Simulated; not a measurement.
# Sr2Ga8, PBE: a self-consistent calculation at fixed positions

Program: an electronic-structure code (development build), plane waves with its own PAW datasets. The cell is disordered. It was generated, and needn't be a real material.

## Input

Lengths are in Å, energies in eV and positions fractional. Keys for the starting density, mixing and convergence are left out.

```yaml
crystal:
  lattice:
    - [6.523472, -0.638459, -0.12237]
    - [-0.766788, 6.343036, 0.581357]
    - [0.730321, 0.651365, 5.631309]
  atoms:
    - { symbol: Sr, position: [0.648198, 0.984666, 0.246766] }
    - { symbol: Sr, position: [0.297932, 0.4661, 0.271855] }
    - { symbol: Ga, position: [0.867057, 0.002383, 0.715011] }
    - { symbol: Ga, position: [0.071266, 0.368152, 0.81965] }
    - { symbol: Ga, position: [0.711496, 0.460138, 0.961355] }
    - { symbol: Ga, position: [0.989785, 0.74779, 0.107618] }
    - { symbol: Ga, position: [0.449542, 0.637848, 0.715283] }
    - { symbol: Ga, position: [0.636991, 0.3245, 0.565597] }
    - { symbol: Ga, position: [0.312568, 0.020582, 0.817701] }
    - { symbol: Ga, position: [0.176536, 0.959206, 0.410724] }
kpoints:
  mp_grid: { grid: [3, 3, 3], shift: [0.0, 0.5, 0.0] }
magnetization:
  spin_polarized: false
scf:
  occupations: { method: fermi_dirac }
  lower_state_search: "off"
hamiltonian:
  pseudopotentials: { kind: paw }
  xc: pbe
basis:
  ecutwfc: 420
```

## Result

- Free energy: -37353.2447 eV per cell, -3735.3245 eV per atom (its zero depends on the PAW datasets)
- Energy extrapolated to zero smearing: -37353.1493 eV per cell
- Valence electrons: 124
- k-points at the start of the run: 14
- Spin: not polarised

Electrons near each atom are the smooth valence density's integral over a sphere (radii in Å: Sr 1.40, Ga 1.40). The spheres may overlap, only waves up to 11 Å⁻¹ are summed, and the values aren't ionic charges.

| Atom | Electrons |
|---|---|
| Sr 1 | 8.16 |
| Sr 2 | 8.16 |
| Ga 3 | 11.94 |
| Ga 4 | 11.93 |
| Ga 5 | 12.03 |
| Ga 6 | 11.98 |
| Ga 7 | 11.99 |
| Ga 8 | 11.93 |
| Ga 9 | 11.92 |
| Ga 10 | 11.95 |

Long-wave Fourier components of the smooth valence density, as its integral over the cell times exp(-iG·r), in electrons:

| h k l | d, Å | Re | Im |
|---|---|---|---|
| 1 0 0 | 6.333 | 2.12 | -1.56 |
| 0 1 0 | 6.118 | 2.49 | -0.97 |
| 0 0 1 | 5.557 | 3.53 | 22.2 |
| 1 -1 0 | 5.048 | 3.75 | -12.6 |
| 0 1 1 | 4.636 | -0.66 | 3.56 |
| 1 0 1 | 4.511 | 8.90 | 0.56 |
| 1 1 0 | 3.951 | 18.5 | -4.11 |
| 1 0 -1 | 3.907 | 13.5 | 9.77 |
| 1 -1 -1 | 3.857 | 9.04 | -7.44 |
| 0 1 -1 | 3.735 | -24.1 | 9.40 |
| 1 1 1 | 3.635 | 2.44 | 4.44 |
| 1 -1 1 | 3.627 | -14.9 | -2.53 |
| 2 0 0 | 3.167 | -5.66 | -7.49 |
| 2 -1 0 | 3.137 | 5.46 | -3.02 |

This state isn't known to be the ground state.
